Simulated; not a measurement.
# Cu2Ce2Pr2, PBE: a self-consistent calculation at fixed positions

Program: an electronic-structure code (development build), plane waves with its own PAW datasets. The cell is a known structure type with other elements put in, at an estimated volume. It was generated, and needn't be a real material.

## Input

Lengths are in Å, energies in eV and positions fractional. Keys for the starting density, mixing and convergence are left out.

```yaml
crystal:
  lattice:
    - [4.5448484, 0.0, 0.0]
    - [0.0, 4.5448484, 0.0]
    - [0.0, 0.0, 7.4821066]
  atoms:
    - { symbol: Cu, position: [0.0, 0.0, 0.0], spin: 1.0 }
    - { symbol: Cu, position: [0.5, 0.5, 0.0], spin: 1.0 }
    - { symbol: Ce, position: [0.0, 0.5, 0.83], spin: 1.0 }
    - { symbol: Ce, position: [0.5, 0.0, 0.17], spin: 1.0 }
    - { symbol: Pr, position: [0.0, 0.5, 0.33], spin: 2.0 }
    - { symbol: Pr, position: [0.5, 0.0, 0.67], spin: 2.0 }
kpoints:
  mp_grid: { grid: [4, 4, 3], shift: [0.0, 0.0, 0.0] }
magnetization:
  spin_polarized: true
scf:
  occupations: { method: fermi_dirac, width: 0.0119 }
hamiltonian:
  pseudopotentials: { kind: paw }
  xc: pbe
basis:
  ecutwfc: 420
```

## Result

- Free energy: -40268.9822 eV per cell, -6711.4970 eV per atom (its zero depends on the PAW datasets)
- Energy extrapolated to zero smearing: -40268.9782 eV per cell
- Valence electrons: 88
- k-points at the start of the run: 26 (the crystal's symmetry wasn't imposed)
- Spin: collinear
- Total spin moment of the cell: about 6.4 μB

Electrons near each atom are the smooth valence density's integral over a sphere (radii in Å: Cu 1.40, Ce 1.40, Pr 1.40). The spheres may overlap, only waves up to 11 Å⁻¹ are summed, and the values aren't ionic charges. The spin moments are the program's own, from other spheres that don't overlap.

| Atom | Electrons | Spin moment, μB |
|---|---|---|
| Cu 1 | 18.90 | -0.01 |
| Cu 2 | 18.90 | -0.01 |
| Ce 3 | 9.64 | 0.43 |
| Ce 4 | 9.64 | 0.43 |
| Pr 5 | 10.44 | 2.38 |
| Pr 6 | 10.44 | 2.38 |

Long-wave Fourier components of the smooth valence density, as its integral over the cell times exp(-iG·r), in electrons:

| h k l | d, Å | Re | Im |
|---|---|---|---|
| 0 0 1 | 7.482 | 35.4 | 0.00 |
| 0 1 1 | 3.884 | 0.00 | 1.88 |
| 0 1 -1 | 3.884 | 0.00 | -1.88 |
| 1 0 1 | 3.884 | 0.00 | -1.88 |
| 1 0 -1 | 3.884 | 0.00 | 1.88 |
| 0 0 2 | 3.741 | 17.3 | 0.00 |
| 1 1 0 | 3.214 | 7.61 | 0.00 |
| 1 -1 0 | 3.214 | 7.60 | 0.00 |
| 1 1 1 | 2.953 | 29.8 | 0.00 |
| 1 1 -1 | 2.953 | 29.8 | 0.00 |
| 1 -1 1 | 2.953 | 29.8 | 0.00 |
| 1 -1 -1 | 2.953 | 29.8 | 0.00 |
| 0 1 2 | 2.888 | 0.00 | -16.2 |
| 0 1 -2 | 2.888 | 0.00 | 16.2 |

This state isn't known to be the ground state. An open f shell has many self-consistent states, and a run often ends in a higher one.
